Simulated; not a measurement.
# AuLu, r2SCAN +U with spin-orbit coupling: a self-consistent calculation at fixed positions

Program: an electronic-structure code (development build), plane waves with its own PAW datasets. The cell is a known structure type with other elements put in, then strained and with its atoms displaced. It was generated, and needn't be a real material.

## Input

Lengths are in Å, energies in eV and positions fractional. Keys for the starting density, mixing and convergence are left out.

```yaml
crystal:
  lattice:
    - [3.443827, 1.0e-06, 0.04235]
    - [1.0e-06, 3.480309, 0.02775]
    - [0.04235, 0.02775, 3.59848]
  atoms:
    - { symbol: Au, position: [0.50443, 0.557421, 0.495113] }
    - { symbol: Lu, position: [0.015541, 0.963592, 0.901986] }
kpoints:
  mp_grid: { grid: [5, 5, 5], shift: [0.5, 0.5, 0.5] }
magnetization:
  noncollinear: true
  spin_orbit: true
scf:
  occupations: { method: fermi_dirac, width: 0.0193 }
hamiltonian:
  pseudopotentials: { kind: paw_fr }
  xc: r2scan
  hubbard:
    projectors: all-electron-ortho-atomic
    sites: [{ species: Lu, l: f, u_eff: 3.88 }]
    double_counting: amf
basis:
  ecutwfc: 500
```

## Result

- Free energy: -27858.9051 eV per cell, -13929.4525 eV per atom (its zero depends on the PAW datasets)
- Energy extrapolated to zero smearing: -27858.9042 eV per cell
- Valence electrons: 44
- k-points at the start of the run: 63
- Spin: spinor wavefunctions, with every site's spin moment under 0.01 μB

Electrons near each atom are the smooth valence density's integral over a sphere (radii in Å: Au 1.40, Lu 1.40). The spheres may overlap, only waves up to 11 Å⁻¹ are summed, and the values aren't ionic charges.

| Atom | Electrons |
|---|---|
| Au 1 | 18.04 |
| Lu 2 | 22.94 |

Eigenvalues of the Hubbard occupation matrices (spin and orbital together):

- Lu 2 4f: 1.00 1.00 1.00 1.00 1.00 1.00 1.00 1.00 1.00 1.00 1.00 1.00 1.00 1.00

Long-wave Fourier components of the smooth valence density, as its integral over the cell times exp(-iG·r), in electrons:

| h k l | d, Å | Re | Im |
|---|---|---|---|
| 0 0 1 | 3.597 | 1.90 | 10.5 |
| 0 1 0 | 3.480 | 5.73 | 8.93 |
| 1 0 0 | 3.443 | 5.27 | -1.45 |
| 0 1 1 | 2.521 | 19.4 | 8.23 |
| 1 0 1 | 2.518 | 23.0 | 7.59 |
| 0 1 -1 | 2.482 | 22.9 | -9.37 |
| 1 0 -1 | 2.458 | 20.8 | -10.4 |
| 1 -1 0 | 2.448 | 23.1 | -1.71 |
| 1 1 0 | 2.447 | 23.6 | -1.61 |
| 1 1 1 | 2.050 | 2.77 | 11.3 |
| 1 -1 1 | 2.030 | 5.65 | 1.13 |
| 1 -1 -1 | 2.018 | 0.82 | -12.4 |
| 1 1 -1 | 1.997 | 4.84 | -3.06 |
| 0 0 2 | 1.799 | 9.43 | 10.8 |

This state isn't known to be the ground state.
